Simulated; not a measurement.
# B2, r2SCAN: a self-consistent calculation at fixed positions

Program: an electronic-structure code (development build), plane waves with its own PAW datasets. The system is an isolated atom, molecule or cluster in a periodic box.

## Input

Lengths are in Å, energies in eV and positions fractional. Keys for the starting density, mixing and convergence are left out.

```yaml
crystal:
  lattice:
    - [8.831304, 0.0, 0.0]
    - [0.0, 11.012293, 0.0]
    - [0.0, 0.0, 11.261016]
  atoms:
    - { symbol: B, position: [0.059223, 0.023909, 0.280033] }
    - { symbol: B, position: [0.116796, 0.115825, 0.376463] }
kpoints:
  mp_grid: { grid: [1, 1, 1], shift: [0.0, 0.0, 0.0] }
magnetization:
  spin_polarized: false
scf:
  occupations: { method: fermi_dirac }
  lower_state_search: "off"
hamiltonian:
  pseudopotentials: { kind: paw }
  xc: r2scan
basis:
  ecutwfc: 500
```

## Result

- Free energy: -302.8324 eV per cell, -151.4162 eV per atom (its zero depends on the PAW datasets)
- Energy extrapolated to zero smearing: -302.6861 eV per cell
- Valence electrons: 6
- k-points at the start of the run: 1
- Spin: not polarised

Electrons near each atom are the smooth valence density's integral over a sphere (radii in Å: B 1.15). The spheres may overlap, only waves up to 11 Å⁻¹ are summed, and the values aren't ionic charges.

| Atom | Electrons |
|---|---|
| B 1 | 2.36 |
| B 2 | 2.36 |

Long-wave Fourier components of the smooth valence density, as its integral over the cell times exp(-iG·r), in electrons:

| h k l | d, Å | Re | Im |
|---|---|---|---|
| 0 0 1 | 11.261 | -2.53 | -4.72 |
| 0 1 0 | 11.012 | 4.85 | -2.28 |
| 1 0 0 | 8.831 | 4.49 | -2.77 |
| 0 1 1 | 7.873 | -3.50 | -2.61 |
| 0 1 -1 | 7.873 | -0.27 | 5.19 |
| 1 0 1 | 6.949 | -3.86 | -2.24 |
| 1 0 -1 | 6.949 | 0.30 | 4.95 |
| 1 1 0 | 6.889 | 2.45 | -3.75 |
| 1 -1 0 | 6.889 | 4.93 | -0.56 |
| 1 1 1 | 5.877 | -3.41 | -0.30 |
| 1 1 -1 | 5.877 | 2.21 | 4.03 |
| 1 -1 1 | 5.877 | -2.61 | -3.76 |
| 1 -1 -1 | 5.877 | -1.58 | 3.99 |
| 0 0 2 | 5.630 | -2.10 | 3.16 |

This state isn't known to be the ground state.
